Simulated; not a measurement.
# O8Te2Se2, a composed functional: a self-consistent calculation at fixed positions

Program: an electronic-structure code (development build), plane waves with its own PAW datasets. The cell is strained, with displaced atoms. It was generated, and needn't be a real material.

## Input

Lengths are in Å, energies in eV and positions fractional. Keys for the starting density, mixing and convergence are left out.

```yaml
crystal:
  lattice:
    - [4.411703, 0.011358, -0.07687]
    - [-0.066631, 6.64012, 0.37954]
    - [-2.277871, -2.979524, 5.928093]
  atoms:
    - { symbol: O, position: [0.358123, 0.794067, 0.197273] }
    - { symbol: Te, position: [0.409309, 0.121165, 0.24812] }
    - { symbol: O, position: [0.878299, 0.286313, 0.529276] }
    - { symbol: O, position: [0.682418, 0.068345, 0.097961] }
    - { symbol: O, position: [0.368158, 0.400121, 0.193286] }
    - { symbol: O, position: [0.876799, 0.728172, 0.486383] }
    - { symbol: Se, position: [0.889174, 0.378742, 0.74948] }
    - { symbol: Te, position: [0.646654, 0.909957, 0.796372] }
    - { symbol: O, position: [0.084828, 0.980095, 0.911807] }
    - { symbol: O, position: [0.654141, 0.593201, 0.804021] }
    - { symbol: O, position: [0.639094, 0.194086, 0.780161] }
    - { symbol: Se, position: [0.620406, 0.649883, 0.276388] }
kpoints:
  mp_grid: { grid: [5, 3, 3], shift: [0.5, 0.5, 0.0] }
magnetization:
  spin_polarized: false
scf:
  occupations: { method: fermi_dirac, width: 0.0851 }
  lower_state_search: "off"
hamiltonian:
  pseudopotentials: { kind: paw }
  xc: { exchange: slater, correlation: pbe }
basis:
  ecutwfc: 420
```

## Result

- Free energy: -28590.2125 eV per cell, -2382.5177 eV per atom (its zero depends on the PAW datasets)
- Energy extrapolated to zero smearing: -28590.2124 eV per cell
- Valence electrons: 112
- k-points at the start of the run: 23
- Spin: not polarised

Electrons near each atom are the smooth valence density's integral over a sphere (radii in Å: O 0.95, Te 1.40, Se 1.40). The spheres may overlap, only waves up to 11 Å⁻¹ are summed, and the values aren't ionic charges.

| Atom | Electrons |
|---|---|
| O 1 | 5.87 |
| Te 2 | 14.61 |
| O 3 | 6.19 |
| O 4 | 5.84 |
| O 5 | 5.70 |
| O 6 | 6.14 |
| Se 7 | 17.76 |
| Te 8 | 14.83 |
| O 9 | 5.76 |
| O 10 | 5.66 |
| O 11 | 5.77 |
| Se 12 | 18.44 |

Long-wave Fourier components of the smooth valence density, as the integral over the cell of the density times exp(-iG·r), in electrons:

| h k l | d, Å | Re | Im |
|---|---|---|---|
| 0 1 0 | 6.098 | 5.32 | -1.97 |
| 0 0 1 | 6.047 | 6.81 | 0.14 |
| 0 1 -1 | 5.540 | 4.30 | -0.05 |
| 1 0 -1 | 4.189 | 16.2 | -30.5 |
| 1 0 0 | 4.099 | -19.1 | 28.9 |
| 1 -1 0 | 3.676 | -4.22 | 1.46 |
| 1 1 -1 | 3.660 | -0.54 | 2.54 |
| 0 1 1 | 3.630 | 19.4 | -1.35 |
| 0 2 -1 | 3.304 | 45.8 | -6.45 |
| 0 1 -2 | 3.280 | 15.0 | -0.59 |
| 1 -1 -1 | 3.277 | 9.76 | 21.7 |
| 1 1 0 | 3.181 | -12.8 | -14.9 |
| 1 1 -2 | 3.084 | 7.55 | 19.5 |
| 0 2 0 | 3.049 | -3.55 | -2.33 |

This state isn't known to be the ground state.
